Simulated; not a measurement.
# O3TiLa, PBE +U: a self-consistent calculation at fixed positions

Program: an electronic-structure code (development build), plane waves with its own PAW datasets. The cell is strained, with displaced atoms. It was generated, and needn't be a real material.

## Input

Lengths are in Å, energies in eV and positions fractional. Keys for the starting density, mixing and convergence are left out.

```yaml
crystal:
  lattice:
    - [3.872466, 0.000155, 0.000198]
    - [0.000155, 3.872027, -1.1e-05]
    - [0.000198, -1.1e-05, 3.872359]
  atoms:
    - { symbol: O, position: [0.513645, 0.453841, 0.058373] }
    - { symbol: O, position: [0.00302, 0.54605, 0.510499] }
    - { symbol: O, position: [0.478784, 0.018827, 0.534893] }
    - { symbol: Ti, position: [0.458568, 0.483135, 0.5295], spin: 1.0 }
    - { symbol: La, position: [0.007156, 0.027032, 0.012982] }
kpoints:
  mp_grid: { grid: [5, 5, 5], shift: [0.5, 0.5, 0.5] }
magnetization:
  spin_polarized: true
scf:
  occupations: { method: cold, width: 0.0424 }
hamiltonian:
  pseudopotentials: { kind: paw }
  xc: pbe
  hubbard:
    projectors: all-electron-ortho-atomic
    sites: [{ species: Ti, l: d, u_eff: 2.06 }]
basis:
  ecutwfc: 420
```

## Result

- Free energy: -10457.5796 eV per cell, -2091.5159 eV per atom (its zero depends on the PAW datasets)
- Energy extrapolated to zero smearing: -10457.5796 eV per cell
- Valence electrons: 41
- k-points at the start of the run: 63
- Spin: collinear
- Total spin moment of the cell: about 0.2 μB

Electrons near each atom are the smooth valence density's integral over a sphere (radii in Å: O 0.95, Ti 1.40, La 1.40). The spheres may overlap, only waves up to 11 Å⁻¹ are summed, and the values aren't ionic charges. The spin moments are the program's own, from other spheres that don't overlap.

| Atom | Electrons | Spin moment, μB |
|---|---|---|
| O 1 | 5.80 | 0.00 |
| O 2 | 5.80 | 0.00 |
| O 3 | 5.80 | 0.00 |
| Ti 4 | 12.71 | 0.11 |
| La 5 | 8.25 | 0.03 |

Eigenvalues of the Hubbard occupation matrices (spin up; spin down):

- Ti 4 3d: 0.22 0.24 0.27 0.27 0.36; 0.17 0.22 0.26 0.26 0.27

Long-wave Fourier components of the smooth valence density, as the integral over the cell of the density times exp(-iG·r), in electrons:

| h k l | d, Å | Re | Im |
|---|---|---|---|
| 1 0 0 | 3.873 | -7.62 | -2.84 |
| 0 0 1 | 3.872 | -8.02 | 0.74 |
| 0 1 0 | 3.872 | -7.59 | -2.52 |
| 1 0 1 | 2.738 | 6.32 | 1.95 |
| 1 1 0 | 2.738 | 5.48 | 3.80 |
| 1 0 -1 | 2.738 | 5.16 | 3.13 |
| 0 1 -1 | 2.738 | 6.42 | -2.35 |
| 0 1 1 | 2.738 | 5.77 | -1.12 |
| 1 -1 0 | 2.738 | 5.85 | -2.30 |
| 1 1 1 | 2.236 | 6.77 | -4.22 |
| 1 -1 1 | 2.236 | 6.14 | -1.30 |
| 1 1 -1 | 2.236 | 7.20 | -1.31 |
| 1 -1 -1 | 2.236 | 6.83 | 1.31 |
| 2 0 0 | 1.936 | 13.8 | 2.33 |

This state isn't known to be the ground state.
